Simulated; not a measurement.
# Zn2CdCl3, r2SCAN with spin-orbit coupling: a self-consistent calculation at fixed positions

Program: an electronic-structure code (development build), plane waves with its own PAW datasets. The cell is a crystal's, with a point defect. It was generated, and needn't be a real material.

## Input

Lengths are in Å, energies in eV and positions fractional. Keys for the starting density, mixing and convergence are left out.

```yaml
crystal:
  lattice:
    - [1.072275, -1.610893, -3.259425]
    - [-1.080456, 5.550145, -3.2779]
    - [5.445822, 1.732268, 3.342104]
  atoms:
    - { symbol: Zn, position: [0.012287, 0.002909, 0.999819] }
    - { symbol: Zn, position: [0.501861, 0.503368, 0.990056] }
    - { symbol: Cd, position: [0.374411, 0.107536, 0.740189] }
    - { symbol: Cl, position: [0.894788, 0.643385, 0.763456] }
    - { symbol: Cl, position: [0.170553, 0.371519, 0.245619] }
    - { symbol: Cl, position: [0.622975, 0.874506, 0.236813] }
kpoints:
  mp_grid: { grid: [5, 3, 3], shift: [0.5, 0.0, 0.0] }
magnetization:
  noncollinear: true
  spin_orbit: true
scf:
  occupations: { method: fermi_dirac, width: 0.0848 }
hamiltonian:
  pseudopotentials: { kind: paw_fr }
  xc: r2scan
basis:
  ecutwfc: 500
```

## Result

- Free energy: -18160.4125 eV per cell, -3026.7354 eV per atom (its zero depends on the PAW datasets)
- Energy extrapolated to zero smearing: -18160.3836 eV per cell
- Valence electrons: 65
- k-points at the start of the run: 23
- Spin: spinor wavefunctions, with every site's spin moment under 0.01 μB

Electrons near each atom are the smooth valence density's integral over a sphere (radii in Å: Zn 1.40, Cd 1.40, Cl 1.28). The spheres may overlap, only waves up to 11 Å⁻¹ are summed, and the values aren't ionic charges.

| Atom | Electrons |
|---|---|
| Zn 1 | 11.03 |
| Zn 2 | 10.84 |
| Cd 3 | 18.66 |
| Cl 4 | 6.18 |
| Cl 5 | 6.16 |
| Cl 6 | 6.18 |

Long-wave Fourier components of the smooth valence density, as its integral over the cell times exp(-iG·r), in electrons:

| h k l | d, Å | Re | Im |
|---|---|---|---|
| 0 1 0 | 6.441 | 10.4 | -6.66 |
| 0 0 1 | 6.199 | 21.6 | 12.6 |
| 0 1 -1 | 4.896 | -6.93 | -8.02 |
| 0 1 1 | 4.133 | 5.42 | 9.80 |
| 1 0 -1 | 3.648 | -6.34 | 6.96 |
| 1 0 0 | 3.599 | -8.08 | -9.22 |
| 1 1 -1 | 3.271 | 15.9 | 8.60 |
| 0 2 0 | 3.220 | 19.3 | -10.5 |
| 1 -1 0 | 3.183 | 16.8 | -10.6 |
| 1 1 0 | 3.102 | -7.36 | -0.73 |
| 0 0 2 | 3.099 | -7.62 | -0.46 |
| 1 -1 -1 | 3.085 | -7.18 | 2.40 |
| 0 2 -1 | 3.077 | -7.47 | -2.71 |
| 0 1 -2 | 2.997 | -7.14 | 8.62 |

This state isn't known to be the ground state.
